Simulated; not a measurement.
# K2Au8Sn4, r2SCAN: a self-consistent calculation at fixed positions

Program: an electronic-structure code (development build), plane waves with its own PAW datasets. The cell is strained, with displaced atoms. It was generated, and needn't be a real material.

## Input

Lengths are in Å, energies in eV and positions fractional. Keys for the starting density, mixing and convergence are left out.

```yaml
crystal:
  lattice:
    - [-4.382528, 4.330325, 4.238252]
    - [4.346921, -4.165898, 4.021855]
    - [4.409852, 4.193222, -4.060374]
  atoms:
    - { symbol: K, position: [0.490389, 0.999706, 0.476152] }
    - { symbol: K, position: [0.001681, 0.518087, 0.508514] }
    - { symbol: Au, position: [0.229713, 0.186863, 0.252884] }
    - { symbol: Au, position: [0.744527, 0.07358, 0.037559] }
    - { symbol: Au, position: [0.893625, 0.897357, 0.680038] }
    - { symbol: Au, position: [0.088436, 0.80392, 0.02033] }
    - { symbol: Au, position: [0.726017, 0.419707, 0.979834] }
    - { symbol: Au, position: [0.245314, 0.27532, 0.676018] }
    - { symbol: Au, position: [0.444265, 0.780808, 0.998418] }
    - { symbol: Au, position: [0.513692, 0.563186, 0.317009] }
    - { symbol: Sn, position: [0.60545, 0.606804, 0.695915] }
    - { symbol: Sn, position: [0.406121, 0.074022, 0.002015] }
    - { symbol: Sn, position: [0.89323, 0.917984, 0.355142] }
    - { symbol: Sn, position: [0.064863, 0.405817, 0.970789] }
kpoints:
  mp_grid: { grid: [3, 3, 3], shift: [0.0, 0.5, 0.0] }
magnetization:
  spin_polarized: false
scf:
  occupations: { method: gaussian, width: 0.2593 }
  lower_state_search: "off"
hamiltonian:
  pseudopotentials: { kind: paw }
  xc: r2scan
basis:
  ecutwfc: 500
```

## Result

- Free energy: -132544.5652 eV per cell, -9467.4689 eV per atom (its zero depends on the PAW datasets)
- Energy extrapolated to zero smearing: -132544.4950 eV per cell
- Valence electrons: 226
- k-points at the start of the run: 14
- Spin: not polarised

Electrons near each atom are the smooth valence density's integral over a sphere (radii in Å: K 1.40, Au 1.40, Sn 1.40). The spheres may overlap, only waves up to 11 Å⁻¹ are summed, and the values aren't ionic charges.

| Atom | Electrons |
|---|---|
| K 1 | 7.92 |
| K 2 | 7.89 |
| Au 3 | 18.14 |
| Au 4 | 18.25 |
| Au 5 | 18.16 |
| Au 6 | 18.20 |
| Au 7 | 17.94 |
| Au 8 | 17.92 |
| Au 9 | 18.39 |
| Au 10 | 18.05 |
| Sn 11 | 12.45 |
| Sn 12 | 12.81 |
| Sn 13 | 12.43 |
| Sn 14 | 12.27 |

Long-wave Fourier components of the smooth valence density, as its integral over the cell times exp(-iG·r), in electrons:

| h k l | d, Å | Re | Im |
|---|---|---|---|
| 0 0 1 | 6.126 | 42.0 | -2.57 |
| 1 -1 0 | 6.086 | 35.7 | 1.58 |
| 1 0 0 | 6.053 | -4.50 | -0.01 |
| 1 0 -1 | 6.033 | 3.79 | -7.41 |
| 0 1 0 | 5.980 | 12.6 | 3.32 |
| 0 1 -1 | 5.811 | 12.0 | 7.79 |
| 1 -1 -1 | 4.378 | -49.6 | -8.46 |
| 1 -1 1 | 4.259 | -49.6 | -4.52 |
| 1 1 -1 | 4.127 | 22.7 | -1.54 |
| 2 -1 -1 | 3.550 | 14.9 | -29.4 |
| 0 1 1 | 3.544 | 3.43 | -7.49 |
| 1 0 1 | 3.526 | -11.7 | 11.7 |
| 2 -1 0 | 3.522 | -2.35 | -17.1 |
| 1 0 -2 | 3.515 | 5.01 | 22.6 |

This state isn't known to be the ground state.
